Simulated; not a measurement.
# GeBaAg2S4, a composed functional: a self-consistent calculation at fixed positions

Program: an electronic-structure code (development build), plane waves with its own PAW datasets. The cell is a known structure type with other elements put in, at an estimated volume. It was generated, and needn't be a real material.

## Input

Lengths are in Å, energies in eV and positions fractional. Keys for the starting density, mixing and convergence are left out.

```yaml
crystal:
  lattice:
    - [-3.459947, 3.560442, 4.045756]
    - [3.459947, -3.560442, 4.045756]
    - [3.459947, 3.560442, -4.045756]
  atoms:
    - { symbol: Ge, position: [0.5, 0.5, 0.0] }
    - { symbol: Ba, position: [0.0, 0.0, 0.0] }
    - { symbol: Ag, position: [0.7092, 0.2092, 0.5] }
    - { symbol: Ag, position: [0.2908, 0.7908, 0.5] }
    - { symbol: S, position: [0.85125, 0.85325, 0.384] }
    - { symbol: S, position: [0.46925, 0.46725, 0.616] }
    - { symbol: S, position: [0.14875, 0.53275, 0.002] }
    - { symbol: S, position: [0.53075, 0.14675, 0.998] }
kpoints:
  mp_grid: { grid: [4, 4, 4], shift: [0.0, 0.0, 0.0] }
magnetization:
  spin_polarized: false
scf:
  occupations: { method: gaussian, width: 0.0851 }
  lower_state_search: "off"
hamiltonian:
  pseudopotentials: { kind: paw }
  xc: { exchange: { rpbe: 0.49, pbe: 0.51 }, correlation: lyp }
basis:
  ecutwfc: 420
```

## Result

- Free energy: -29056.0676 eV per cell, -3632.0084 eV per atom (its zero depends on the PAW datasets)
- Energy extrapolated to zero smearing: -29056.0676 eV per cell
- Valence electrons: 86
- k-points at the start of the run: 18
- Spin: not polarised

Electrons near each atom are the smooth valence density's integral over a sphere (radii in Å: Ge 1.40, Ba 1.40, Ag 1.40, S 1.32). The spheres may overlap, only waves up to 11 Å⁻¹ are summed, and the values aren't ionic charges.

| Atom | Electrons |
|---|---|
| Ge 1 | 13.08 |
| Ba 2 | 7.32 |
| Ag 3 | 17.97 |
| Ag 4 | 17.97 |
| S 5 | 5.34 |
| S 6 | 5.34 |
| S 7 | 5.34 |
| S 8 | 5.34 |

Long-wave Fourier components of the smooth valence density, as the integral over the cell of the density times exp(-iG·r), in electrons:

| h k l | d, Å | Re | Im |
|---|---|---|---|
| 0 1 -1 | 5.346 | -17.3 | 0.00 |
| 1 0 0 | 5.346 | -17.3 | 0.00 |
| 1 0 -1 | 5.259 | -0.51 | 0.00 |
| 0 1 0 | 5.259 | -0.51 | 0.00 |
| 0 0 1 | 4.963 | -11.9 | 0.00 |
| 1 -1 0 | 4.963 | -11.9 | 0.00 |
| 1 1 -1 | 4.046 | -16.5 | 0.00 |
| 1 -1 1 | 3.560 | 33.0 | 0.00 |
| 1 -1 -1 | 3.460 | 32.4 | 0.00 |
| 0 2 -1 | 3.136 | 35.5 | -9.03 |
| 1 1 0 | 3.136 | 35.5 | 9.03 |
| 1 1 -2 | 3.136 | 35.5 | 9.03 |
| 2 0 -1 | 3.136 | 35.5 | -9.03 |
| 0 1 -2 | 2.948 | 1.62 | -5.63 |

This state isn't known to be the ground state.
